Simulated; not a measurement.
# KIr4O8, PBE: a self-consistent calculation at fixed positions

Program: an electronic-structure code (development build), plane waves with its own PAW datasets. The cell is strained, with displaced atoms. It was generated, and needn't be a real material.

## Input

Lengths are in Å, energies in eV and positions fractional. Keys for the starting density, mixing and convergence are left out.

```yaml
crystal:
  lattice:
    - [0.021438, -0.006771, 3.073527]
    - [5.073672, -5.04753, 1.581765]
    - [4.86263, 4.857926, -1.513364]
  atoms:
    - { symbol: K, position: [0.522677, 0.986232, 0.999917] }
    - { symbol: Ir, position: [0.116462, 0.200299, 0.525638] }
    - { symbol: Ir, position: [0.321924, 0.487305, 0.155629] }
    - { symbol: Ir, position: [0.824735, 0.838799, 0.485137] }
    - { symbol: Ir, position: [0.669014, 0.523402, 0.816707] }
    - { symbol: O, position: [0.530776, 0.290349, 0.39238] }
    - { symbol: O, position: [0.803735, 0.618893, 0.308976] }
    - { symbol: O, position: [0.472553, 0.717234, 0.622868] }
    - { symbol: O, position: [0.188691, 0.358732, 0.71778] }
    - { symbol: O, position: [0.75456, 0.063532, 0.630131] }
    - { symbol: O, position: [0.825604, 0.358086, 0.022135] }
    - { symbol: O, position: [0.199321, 0.940928, 0.351805] }
    - { symbol: O, position: [0.167006, 0.654095, 0.932115] }
kpoints:
  mp_grid: { grid: [6, 3, 3], shift: [0.5, 0.5, 0.0] }
magnetization:
  spin_polarized: false
scf:
  occupations: { method: fermi_dirac }
  lower_state_search: "off"
hamiltonian:
  pseudopotentials: { kind: paw }
  xc: pbe
basis:
  ecutwfc: 420
```

## Result

- Free energy: -53806.0708 eV per cell, -4138.9285 eV per atom (its zero depends on the PAW datasets)
- Energy extrapolated to zero smearing: -53805.9582 eV per cell
- Valence electrons: 125
- k-points at the start of the run: 27
- Spin: not polarised

Electrons near each atom are the smooth valence density's integral over a sphere (radii in Å: K 1.40, Ir 1.40, O 0.95). The spheres may overlap, only waves up to 11 Å⁻¹ are summed, and the values aren't ionic charges.

| Atom | Electrons |
|---|---|
| K 1 | 7.83 |
| Ir 2 | 17.31 |
| Ir 3 | 16.43 |
| Ir 4 | 16.92 |
| Ir 5 | 17.02 |
| O 6 | 5.83 |
| O 7 | 5.69 |
| O 8 | 5.81 |
| O 9 | 5.90 |
| O 10 | 5.90 |
| O 11 | 5.86 |
| O 12 | 5.80 |
| O 13 | 5.84 |

Long-wave Fourier components of the smooth valence density, as its integral over the cell times exp(-iG·r), in electrons:

| h k l | d, Å | Re | Im |
|---|---|---|---|
| 0 1 0 | 7.146 | -16.3 | -0.20 |
| 0 0 1 | 6.878 | -15.7 | 4.04 |
| 0 1 1 | 4.965 | -24.3 | 0.23 |
| 0 1 -1 | 4.947 | -27.6 | 3.78 |
| 0 2 0 | 3.573 | 8.47 | 3.41 |
| 0 0 2 | 3.439 | 14.6 | -0.17 |
| 0 2 1 | 3.176 | 34.3 | -4.34 |
| 0 2 -1 | 3.166 | 19.8 | 1.53 |
| 0 1 2 | 3.104 | 14.3 | -2.77 |
| 0 1 -2 | 3.095 | 30.8 | -1.51 |
| 1 1 0 | 2.947 | -3.21 | -0.64 |
| 1 1 -1 | 2.938 | -4.75 | 2.23 |
| 1 0 0 | 2.932 | -2.03 | 3.06 |
| 1 0 -1 | 2.925 | -3.25 | -3.32 |

This state isn't known to be the ground state.
